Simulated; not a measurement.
# Fe2Ti2O6, PBE +U: a self-consistent calculation at fixed positions

Program: an electronic-structure code (development build), plane waves with its own PAW datasets. The cell is a known structure type with other elements put in, at an estimated volume. It was generated, and needn't be a real material.

## Input

Lengths are in Å, energies in eV and positions fractional. Keys for the starting density, mixing and convergence are left out.

```yaml
crystal:
  lattice:
    - [2.17272659, -1.60187505, -3.99185564]
    - [0.0, 2.69939481, -3.99185564]
    - [3.17117276, 1.60187505, 3.99185564]
  atoms:
    - { symbol: Fe, position: [0.342, 0.342, 0.026], spin: 4.0 }
    - { symbol: Fe, position: [0.658, 0.658, 0.974], spin: 4.0 }
    - { symbol: Ti, position: [0.156, 0.156, 0.468], spin: 1.0 }
    - { symbol: Ti, position: [0.844, 0.844, 0.532], spin: 1.0 }
    - { symbol: O, position: [0.54, 0.97, 0.77] }
    - { symbol: O, position: [0.26, 0.54, 0.77] }
    - { symbol: O, position: [0.97, 0.26, 0.77] }
    - { symbol: O, position: [0.46, 0.03, 0.23] }
    - { symbol: O, position: [0.74, 0.46, 0.23] }
    - { symbol: O, position: [0.03, 0.74, 0.23] }
kpoints:
  mp_grid: { grid: [5, 5, 4], shift: [0.0, 0.0, 0.0] }
magnetization:
  spin_polarized: true
scf:
  occupations: { method: fermi_dirac }
hamiltonian:
  pseudopotentials: { kind: paw }
  xc: pbe
  hubbard:
    projectors: all-electron-ortho-atomic
    sites:
      - { species: Fe, l: d, u_eff: 5.03 }
      - { species: Ti, l: d, u_eff: 1.87 }
basis:
  ecutwfc: 420
```

## Result

- Free energy: -17359.3604 eV per cell, -1735.9360 eV per atom (its zero depends on the PAW datasets)
- Energy extrapolated to zero smearing: -17359.3438 eV per cell
- Valence electrons: 92
- k-points at the start of the run: 51 (the crystal's symmetry wasn't imposed)
- Spin: collinear
- Total spin moment of the cell: about 4.0 μB

Electrons near each atom are the smooth valence density's integral over a sphere (radii in Å: Fe 1.40, Ti 1.40, O 0.95). The spheres may overlap, only waves up to 11 Å⁻¹ are summed, and the values aren't ionic charges. The spin moments are the program's own, from other spheres that don't overlap.

| Atom | Electrons | Spin moment, μB |
|---|---|---|
| Fe 1 | 17.42 | 2.86 |
| Fe 2 | 17.65 | 0.01 |
| Ti 3 | 11.89 | 0.20 |
| Ti 4 | 11.90 | 0.24 |
| O 5 | 5.87 | -0.01 |
| O 6 | 5.88 | 0.02 |
| O 7 | 5.87 | -0.01 |
| O 8 | 5.88 | 0.01 |
| O 9 | 5.87 | -0.02 |
| O 10 | 5.87 | -0.02 |

Long-wave Fourier components of the smooth valence density, as its integral over the cell times exp(-iG·r), in electrons:

| h k l | d, Å | Re | Im |
|---|---|---|---|
| 0 0 1 | 4.562 | 12.6 | 0.03 |
| 1 0 0 | 3.992 | -5.01 | 0.12 |
| 0 1 0 | 3.992 | -5.02 | 0.11 |
| 1 1 -1 | 3.992 | -5.02 | -0.09 |
| 1 0 -1 | 3.563 | -21.6 | 0.13 |
| 0 1 -1 | 3.563 | -21.7 | 0.07 |
| 1 1 0 | 3.563 | -21.6 | -0.12 |
| 1 0 1 | 2.646 | -18.8 | 0.07 |
| 0 1 1 | 2.646 | -18.8 | 0.07 |
| 1 1 -2 | 2.646 | -18.9 | -0.03 |
| 1 -1 0 | 2.409 | 21.5 | 0.02 |
| 2 1 -1 | 2.409 | 21.5 | -0.01 |
| 1 2 -1 | 2.409 | 21.5 | -0.01 |
| 1 0 -2 | 2.289 | -3.22 | 0.12 |

This state isn't known to be the ground state.
